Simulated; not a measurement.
# GeBaAg2Se4Au, r2SCAN: a self-consistent calculation at fixed positions

Program: an electronic-structure code (development build), plane waves with its own PAW datasets. The cell is a crystal's, with a point defect. It was generated, and needn't be a real material.

## Input

Lengths are in Å, energies in eV and positions fractional. Keys for the starting density, mixing and convergence are left out.

```yaml
crystal:
  lattice:
    - [-3.698226, 3.724235, 4.41185]
    - [3.464902, -3.752611, 4.237283]
    - [3.636699, 3.692821, -4.436822]
  atoms:
    - { symbol: Ge, position: [0.51857, 0.518452, 0.010048] }
    - { symbol: Ba, position: [0.987793, 0.980497, 0.995952] }
    - { symbol: Ag, position: [0.704007, 0.187024, 0.485938] }
    - { symbol: Ag, position: [0.274726, 0.783322, 0.500804] }
    - { symbol: Se, position: [0.877426, 0.853558, 0.398174] }
    - { symbol: Se, position: [0.477922, 0.477023, 0.625058] }
    - { symbol: Se, position: [0.150949, 0.520782, 0.01199] }
    - { symbol: Se, position: [0.528667, 0.140819, 0.984555] }
    - { symbol: Au, position: [0.905407, 0.486383, 0.397913] }
kpoints:
  mp_grid: { grid: [3, 4, 4], shift: [0.0, 0.5, 0.0] }
magnetization:
  spin_polarized: false
scf:
  occupations: { method: fermi_dirac }
  lower_state_search: "off"
hamiltonian:
  pseudopotentials: { kind: paw }
  xc: r2scan
total_charge: 1
basis:
  ecutwfc: 500
```

## Result

- Free energy: -60565.7646 eV per cell, -6729.5294 eV per atom (its zero depends on the PAW datasets)
- Energy extrapolated to zero smearing: -60565.7550 eV per cell
- Valence electrons: 144
- k-points at the start of the run: 24
- Spin: not polarised

Electrons near each atom are the smooth valence density's integral over a sphere (radii in Å: Ge 1.40, Ba 1.40, Ag 1.40, Se 1.40, Au 1.40). The spheres may overlap, only waves up to 11 Å⁻¹ are summed, and the values aren't ionic charges.

| Atom | Electrons |
|---|---|
| Ge 1 | 12.93 |
| Ba 2 | 7.26 |
| Ag 3 | 17.94 |
| Ag 4 | 18.12 |
| Se 5 | 15.17 |
| Se 6 | 14.96 |
| Se 7 | 14.94 |
| Se 8 | 15.13 |
| Au 9 | 18.00 |

Long-wave Fourier components of the smooth valence density, as its integral over the cell times exp(-iG·r), in electrons:

| h k l | d, Å | Re | Im |
|---|---|---|---|
| 0 1 -1 | 5.648 | -11.2 | -11.3 |
| 1 0 -1 | 5.636 | -25.7 | 4.40 |
| 1 0 0 | 5.607 | -8.51 | 9.48 |
| 0 1 0 | 5.340 | -22.1 | 1.83 |
| 1 -1 0 | 5.170 | -20.5 | -8.17 |
| 0 0 1 | 5.083 | -20.2 | -9.55 |
| 1 1 -1 | 4.319 | -20.6 | -3.33 |
| 1 -1 1 | 3.708 | 13.9 | 15.9 |
| 1 -1 -1 | 3.546 | 20.1 | -2.00 |
| 2 0 -1 | 3.373 | 22.8 | -41.4 |
| 1 1 -2 | 3.366 | 25.1 | 45.0 |
| 0 2 -1 | 3.259 | 23.2 | -25.7 |
| 1 1 0 | 3.221 | 25.1 | 28.8 |
| 2 -1 0 | 3.110 | 1.97 | 12.2 |

This state isn't known to be the ground state.
